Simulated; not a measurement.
# Li2PbSiS4, r2SCAN: a self-consistent calculation at fixed positions

Program: an electronic-structure code (development build), plane waves with its own PAW datasets. The cell matches entry 2022291 of the Crystallography Open Database, at 0.988 times its volume per atom.

## Input

Lengths are in Å, energies in eV and positions fractional. Keys for the starting density, mixing and convergence are left out.

```yaml
crystal:
  lattice:
    - [-3.217557, 3.217557, 3.850681]
    - [3.217557, -3.217557, 3.850681]
    - [3.217557, 3.217557, -3.850681]
  atoms:
    - { symbol: Li, position: [0.75, 0.25, 0.5] }
    - { symbol: Li, position: [0.25, 0.75, 0.5] }
    - { symbol: Pb, position: [0.5, 0.5, 0.0] }
    - { symbol: Si, position: [0.0, 0.0, 0.0] }
    - { symbol: S, position: [0.34781, 0.34781, 0.38182] }
    - { symbol: S, position: [0.65219, 0.03401, 0.0] }
    - { symbol: S, position: [0.96599, 0.96599, 0.61818] }
    - { symbol: S, position: [0.03401, 0.65219, 0.0] }
kpoints:
  mp_grid: { grid: [4, 4, 4], shift: [0.5, 0.5, 0.5] }
magnetization:
  spin_polarized: false
scf:
  occupations: { method: fermi_dirac }
  lower_state_search: "off"
hamiltonian:
  pseudopotentials: { kind: paw }
  xc: r2scan
basis:
  ecutwfc: 500
```

## Result

- Free energy: -16602.1840 eV per cell, -2075.2730 eV per atom (its zero depends on the PAW datasets)
- Energy extrapolated to zero smearing: -16602.1840 eV per cell
- Valence electrons: 48
- k-points at the start of the run: 11
- Spin: not polarised

Electrons near each atom are the smooth valence density's integral over a sphere (radii in Å: Li 1.40, Pb 1.40, Si 1.40, S 1.32). The spheres may overlap, only waves up to 11 Å⁻¹ are summed, and the values aren't ionic charges.

| Atom | Electrons |
|---|---|
| Li 1 | 2.84 |
| Li 2 | 2.84 |
| Pb 3 | 11.77 |
| Si 4 | 4.15 |
| S 5 | 5.48 |
| S 6 | 5.48 |
| S 7 | 5.48 |
| S 8 | 5.48 |

Long-wave Fourier components of the smooth valence density, as its integral over the cell times exp(-iG·r), in electrons:

| h k l | d, Å | Re | Im |
|---|---|---|---|
| 0 1 0 | 4.938 | -4.63 | 0.00 |
| 0 1 -1 | 4.938 | -4.63 | 0.00 |
| 1 0 0 | 4.938 | -4.63 | 0.00 |
| 1 0 -1 | 4.938 | -4.63 | 0.00 |
| 1 -1 0 | 4.550 | 10.1 | 0.00 |
| 0 0 1 | 4.550 | 10.1 | 0.00 |
| 1 1 -1 | 3.851 | 0.83 | 0.00 |
| 1 -1 -1 | 3.218 | 4.13 | 0.00 |
| 1 -1 1 | 3.218 | 4.13 | 0.00 |
| 0 2 -1 | 2.939 | 11.4 | -8.28 |
| 1 1 0 | 2.939 | 11.4 | 8.28 |
| 1 1 -2 | 2.939 | 11.4 | 8.28 |
| 2 0 -1 | 2.939 | 11.4 | -8.28 |
| 1 -2 0 | 2.696 | -7.28 | 4.67 |

This state isn't known to be the ground state.
